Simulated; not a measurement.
# In2Bi4Se10Br2Hf2Si2, a composed functional: a self-consistent calculation at fixed positions

Program: an electronic-structure code (development build), plane waves with its own PAW datasets. The cell is a stack of two films. It was generated, and needn't be a real material.

## Input

Lengths are in Å, energies in eV and positions fractional. Keys for the starting density, mixing and convergence are left out.

```yaml
crystal:
  lattice:
    - [4.017901, 0.025768, 0.003465]
    - [1.001056, -10.009761, -0.015355]
    - [0.013363, 0.024433, 15.517277]
  atoms:
    - { symbol: In, position: [0.31921, 0.095037, 0.272689] }
    - { symbol: In, position: [0.710096, 0.305244, 0.095885] }
    - { symbol: Bi, position: [0.613812, 0.484782, 0.421032] }
    - { symbol: Bi, position: [0.093167, 0.534682, 0.725212] }
    - { symbol: Bi, position: [0.952997, 0.818273, 0.446453] }
    - { symbol: Bi, position: [0.736962, 0.214961, 0.721409] }
    - { symbol: Se, position: [0.810952, 0.079965, 0.119493] }
    - { symbol: Se, position: [0.20713, 0.312573, 0.245817] }
    - { symbol: Se, position: [0.049439, 0.612339, 0.310987] }
    - { symbol: Se, position: [0.98097, 0.788838, 0.059796] }
    - { symbol: Se, position: [0.523514, 0.678212, 0.581586] }
    - { symbol: Se, position: [0.168201, 0.373185, 0.577861] }
    - { symbol: Se, position: [0.448094, 0.862079, 0.293762] }
    - { symbol: Se, position: [0.574337, 0.54774, 0.086222] }
    - { symbol: Br, position: [0.830534, 0.109017, 0.434868] }
    - { symbol: Br, position: [0.916426, 0.916586, 0.711213] }
    - { symbol: Hf, position: [0.687854, 0.595011, 0.933803] }
    - { symbol: Hf, position: [0.165407, 0.090266, 0.845533] }
    - { symbol: Si, position: [0.712779, 0.333206, 0.839596] }
    - { symbol: Si, position: [0.198543, 0.334811, 0.931302] }
    - { symbol: Se, position: [0.66852, 0.957229, 0.942961] }
    - { symbol: Se, position: [0.17746, 0.727917, 0.834791] }
kpoints:
  mp_grid: { grid: [5, 2, 2], shift: [0.0, 0.0, 0.0] }
magnetization:
  spin_polarized: false
scf:
  occupations: { method: fermi_dirac }
  lower_state_search: "off"
hamiltonian:
  pseudopotentials: { kind: paw }
  xc: { exchange: { slater: 0.11, b88: 0.89 }, correlation: lda }
basis:
  ecutwfc: 420
```

## Result

- Free energy: -154827.4423 eV per cell, -7037.6110 eV per atom (its zero depends on the PAW datasets)
- Energy extrapolated to zero smearing: -154827.2460 eV per cell
- Valence electrons: 320
- k-points at the start of the run: 12
- Spin: not polarised

Electrons near each atom are the smooth valence density's integral over a sphere (radii in Å: In 1.40, Bi 1.40, Se 1.40, Br 1.40, Hf 1.40, Si 1.40). The spheres may overlap, only waves up to 11 Å⁻¹ are summed, and the values aren't ionic charges.

| Atom | Electrons |
|---|---|
| In 1 | 11.69 |
| In 2 | 11.61 |
| Bi 3 | 12.60 |
| Bi 4 | 12.76 |
| Bi 5 | 12.60 |
| Bi 6 | 13.17 |
| Se 7 | 15.10 |
| Se 8 | 15.19 |
| Se 9 | 14.89 |
| Se 10 | 14.76 |
| Se 11 | 14.81 |
| Se 12 | 14.86 |
| Se 13 | 15.03 |
| Se 14 | 15.15 |
| Br 15 | 6.07 |
| Br 16 | 6.08 |
| Hf 17 | 23.79 |
| Hf 18 | 23.81 |
| Si 19 | 3.82 |
| Si 20 | 3.27 |
| Se 21 | 14.92 |
| Se 22 | 15.08 |

Long-wave Fourier components of the smooth valence density, as its integral over the cell times exp(-iG·r), in electrons:

| h k l | d, Å | Re | Im |
|---|---|---|---|
| 0 0 1 | 15.517 | 37.6 | 1.38 |
| 0 1 0 | 10.016 | -15.1 | 17.6 |
| 0 1 -1 | 8.427 | 20.1 | 4.91 |
| 0 1 1 | 8.403 | 16.2 | -2.76 |
| 0 0 2 | 7.759 | -6.90 | 26.9 |
| 0 1 -2 | 6.143 | 5.88 | 12.8 |
| 0 1 2 | 6.124 | -46.7 | 52.8 |
| 0 0 3 | 5.172 | 0.32 | 9.68 |
| 0 2 0 | 5.008 | 4.46 | -35.3 |
| 0 2 -1 | 4.770 | -8.33 | -31.1 |
| 0 2 1 | 4.761 | 38.2 | -28.9 |
| 0 1 -3 | 4.602 | -15.4 | 26.1 |
| 0 1 3 | 4.590 | -25.1 | 22.2 |
| 0 2 -2 | 4.214 | -11.1 | -7.99 |

This state isn't known to be the ground state.
